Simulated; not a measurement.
# Se2CrRb, a composed functional: a self-consistent calculation at fixed positions

Program: an electronic-structure code (development build), plane waves with its own PAW datasets. The cell is a known structure type with other elements put in, then strained and with its atoms displaced. It was generated, and needn't be a real material.

## Input

Lengths are in Å, energies in eV and positions fractional. Keys for the starting density, mixing and convergence are left out.

```yaml
crystal:
  lattice:
    - [0.019567, 3.909184, -0.06713]
    - [3.318972, -1.937645, 0.101171]
    - [-1.250006, 2.0795, -8.135293]
  atoms:
    - { symbol: Se, position: [0.736626, 0.713871, 0.18758] }
    - { symbol: Se, position: [0.204473, 0.228537, 0.794196] }
    - { symbol: Cr, position: [0.497946, 0.073269, 0.029875] }
    - { symbol: Rb, position: [0.968281, 0.442317, 0.486296] }
kpoints:
  mp_grid: { grid: [5, 6, 3], shift: [0.0, 0.0, 0.0] }
magnetization:
  spin_polarized: false
scf:
  occupations: { method: fermi_dirac }
  lower_state_search: "off"
hamiltonian:
  pseudopotentials: { kind: paw }
  xc:
    exchange: { pbe: { weight: 1.0, kappa: 1.197, mu: 0.1004 } }
    correlation: pbe
basis:
  ecutwfc: 420
```

## Result

- Free energy: -17345.6950 eV per cell, -4336.4237 eV per atom (its zero depends on the PAW datasets)
- Energy extrapolated to zero smearing: -17345.5685 eV per cell
- Valence electrons: 55
- k-points at the start of the run: 46
- Spin: not polarised

Electrons near each atom are the smooth valence density's integral over a sphere (radii in Å: Se 1.40, Cr 1.40, Rb 1.40). The spheres may overlap, only waves up to 11 Å⁻¹ are summed, and the values aren't ionic charges.

| Atom | Electrons |
|---|---|
| Se 1 | 15.09 |
| Se 2 | 14.82 |
| Cr 3 | 12.96 |
| Rb 4 | 7.49 |

Long-wave Fourier components of the smooth valence density, as its integral over the cell times exp(-iG·r), in electrons:

| h k l | d, Å | Re | Im |
|---|---|---|---|
| 0 0 1 | 8.071 | 15.0 | -2.49 |
| 0 0 2 | 4.035 | -4.37 | -5.33 |
| 1 0 0 | 3.349 | -2.99 | 1.27 |
| 1 -1 1 | 3.344 | -0.46 | -2.93 |
| 0 1 0 | 3.279 | 3.39 | -6.22 |
| 1 0 1 | 3.268 | 7.57 | 5.82 |
| 0 1 -1 | 3.240 | -7.92 | -4.12 |
| 1 -1 0 | 3.192 | 9.33 | -3.64 |
| 1 -1 2 | 2.996 | -32.1 | -3.17 |
| 1 0 -1 | 2.943 | -32.3 | -4.76 |
| 0 1 1 | 2.869 | 29.6 | 0.82 |
| 0 1 -2 | 2.794 | -6.90 | -2.33 |
| 1 0 2 | 2.787 | 5.86 | 7.82 |
| 1 -1 -1 | 2.696 | 5.98 | -6.72 |

This state isn't known to be the ground state.
